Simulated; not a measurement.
# HfSi2, PBEsol: a self-consistent calculation at fixed positions

Program: an electronic-structure code (development build), plane waves with its own PAW datasets. The cell is a known structure type with other elements put in, then strained and with its atoms displaced. It was generated, and needn't be a real material.

## Input

Lengths are in Å, energies in eV and positions fractional. Keys for the starting density, mixing and convergence are left out.

```yaml
crystal:
  lattice:
    - [3.649357, 0.083481, -0.056202]
    - [-1.752382, 3.105104, 0.012932]
    - [-0.062287, -0.019412, 4.130609]
  atoms:
    - { symbol: Hf, position: [0.030396, 0.047975, 0.954622] }
    - { symbol: Si, position: [0.353429, 0.690337, 0.49666] }
    - { symbol: Si, position: [0.660525, 0.302436, 0.477125] }
kpoints:
  mp_grid: { grid: [6, 6, 4], shift: [0.5, 0.0, 0.5] }
magnetization:
  spin_polarized: false
scf:
  occupations: { method: fermi_dirac }
  lower_state_search: "off"
hamiltonian:
  pseudopotentials: { kind: paw }
  xc: pbesol
basis:
  ecutwfc: 420
```

## Result

- Free energy: -16839.9580 eV per cell, -5613.3193 eV per atom (its zero depends on the PAW datasets)
- Energy extrapolated to zero smearing: -16839.9328 eV per cell
- Valence electrons: 34
- k-points at the start of the run: 72
- Spin: not polarised

Electrons near each atom are the smooth valence density's integral over a sphere (radii in Å: Hf 1.40, Si 1.40). The spheres may overlap, only waves up to 11 Å⁻¹ are summed, and the values aren't ionic charges.

| Atom | Electrons |
|---|---|
| Hf 1 | 23.99 |
| Si 2 | 4.35 |
| Si 3 | 4.34 |

Long-wave Fourier components of the smooth valence density, as its integral over the cell times exp(-iG·r), in electrons:

| h k l | d, Å | Re | Im |
|---|---|---|---|
| 0 0 1 | 4.129 | 15.6 | 5.48 |
| 1 0 0 | 3.218 | 16.2 | -3.40 |
| 0 1 0 | 3.144 | 16.3 | -5.37 |
| 1 -1 0 | 3.093 | 16.2 | 2.07 |
| 1 0 -1 | 2.577 | 14.5 | -7.22 |
| 0 1 -1 | 2.512 | 13.0 | -8.44 |
| 1 -1 -1 | 2.501 | 15.6 | -2.76 |
| 1 0 1 | 2.501 | 15.8 | 1.47 |
| 0 1 1 | 2.491 | 15.3 | -0.20 |
| 1 -1 1 | 2.450 | 14.2 | 5.74 |
| 0 0 2 | 2.064 | 10.8 | 6.78 |
| 1 1 0 | 1.854 | 9.51 | -5.21 |
| 2 -1 0 | 1.823 | 10.5 | -0.84 |
| 1 -2 0 | 1.782 | 9.24 | 4.20 |

This state isn't known to be the ground state.
